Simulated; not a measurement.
# Sr2N4C2Y2Te2, r2SCAN: a self-consistent calculation at fixed positions

Program: an electronic-structure code (development build), plane waves with its own PAW datasets. The cell is a stack of two films. It was generated, and needn't be a real material.

## Input

Lengths are in Å, energies in eV and positions fractional. Keys for the starting density, mixing and convergence are left out.

```yaml
crystal:
  lattice:
    - [5.622074, -0.11603, -0.044871]
    - [-0.082821, 4.070506, -0.033247]
    - [-0.084939, -0.088173, 10.894186]
  atoms:
    - { symbol: Sr, position: [0.246046, 0.352355, 0.135527] }
    - { symbol: Sr, position: [0.508276, 0.874245, 0.40698] }
    - { symbol: "N", position: [0.963534, 0.884492, 0.096271] }
    - { symbol: "N", position: [0.227374, 0.356176, 0.351661] }
    - { symbol: "N", position: [0.543172, 0.857906, 0.163822] }
    - { symbol: "N", position: [0.800478, 0.383191, 0.436351] }
    - { symbol: C, position: [0.739796, 0.842324, 0.137029] }
    - { symbol: C, position: [0.020212, 0.384418, 0.391911] }
    - { symbol: "Y", position: [0.93379, 0.04058, 0.648861] }
    - { symbol: "Y", position: [0.425103, 0.552875, 0.880686] }
    - { symbol: Te, position: [0.440198, 0.034244, 0.653127] }
    - { symbol: Te, position: [0.917068, 0.520594, 0.867049] }
kpoints:
  mp_grid: { grid: [3, 5, 2], shift: [0.5, 0.0, 0.0] }
magnetization:
  spin_polarized: false
scf:
  occupations: { method: methfessel_paxton, width: 0.2125 }
  lower_state_search: "off"
hamiltonian:
  pseudopotentials: { kind: paw }
  xc: r2scan
basis:
  ecutwfc: 500
```

## Result

- Free energy: -30869.2584 eV per cell, -2572.4382 eV per atom (its zero depends on the PAW datasets)
- Energy extrapolated to zero smearing: -30869.2562 eV per cell
- Valence electrons: 102
- k-points at the start of the run: 16
- Spin: not polarised

Electrons near each atom are the smooth valence density's integral over a sphere (radii in Å: Sr 1.40, N 1.02, C 1.06, Y 1.40, Te 1.40). The spheres may overlap, only waves up to 11 Å⁻¹ are summed, and the values aren't ionic charges.

| Atom | Electrons |
|---|---|
| Sr 1 | 8.15 |
| Sr 2 | 8.13 |
| N 3 | 5.09 |
| N 4 | 5.30 |
| N 5 | 5.52 |
| N 6 | 5.10 |
| C 7 | 5.18 |
| C 8 | 4.80 |
| Y 9 | 8.90 |
| Y 10 | 8.91 |
| Te 11 | 14.43 |
| Te 12 | 14.32 |

Long-wave Fourier components of the smooth valence density, as its integral over the cell times exp(-iG·r), in electrons:

| h k l | d, Å | Re | Im |
|---|---|---|---|
| 0 0 1 | 10.892 | 0.05 | 8.98 |
| 1 0 0 | 5.618 | -2.89 | -0.95 |
| 0 0 2 | 5.446 | -4.54 | -0.15 |
| 1 0 -1 | 5.026 | 12.8 | -1.59 |
| 1 0 1 | 4.960 | 4.07 | 1.60 |
| 0 1 0 | 4.067 | 0.36 | -0.67 |
| 1 0 -2 | 3.942 | 7.00 | -2.30 |
| 1 0 2 | 3.879 | -1.74 | 10.3 |
| 0 1 -1 | 3.832 | -18.2 | 7.92 |
| 0 1 1 | 3.790 | -16.4 | 10.7 |
| 0 0 3 | 3.631 | -3.69 | -5.01 |
| 1 -1 0 | 3.361 | -6.12 | 8.78 |
| 0 1 -2 | 3.285 | -3.41 | 36.7 |
| 0 1 2 | 3.233 | -5.44 | -34.2 |

This state isn't known to be the ground state.
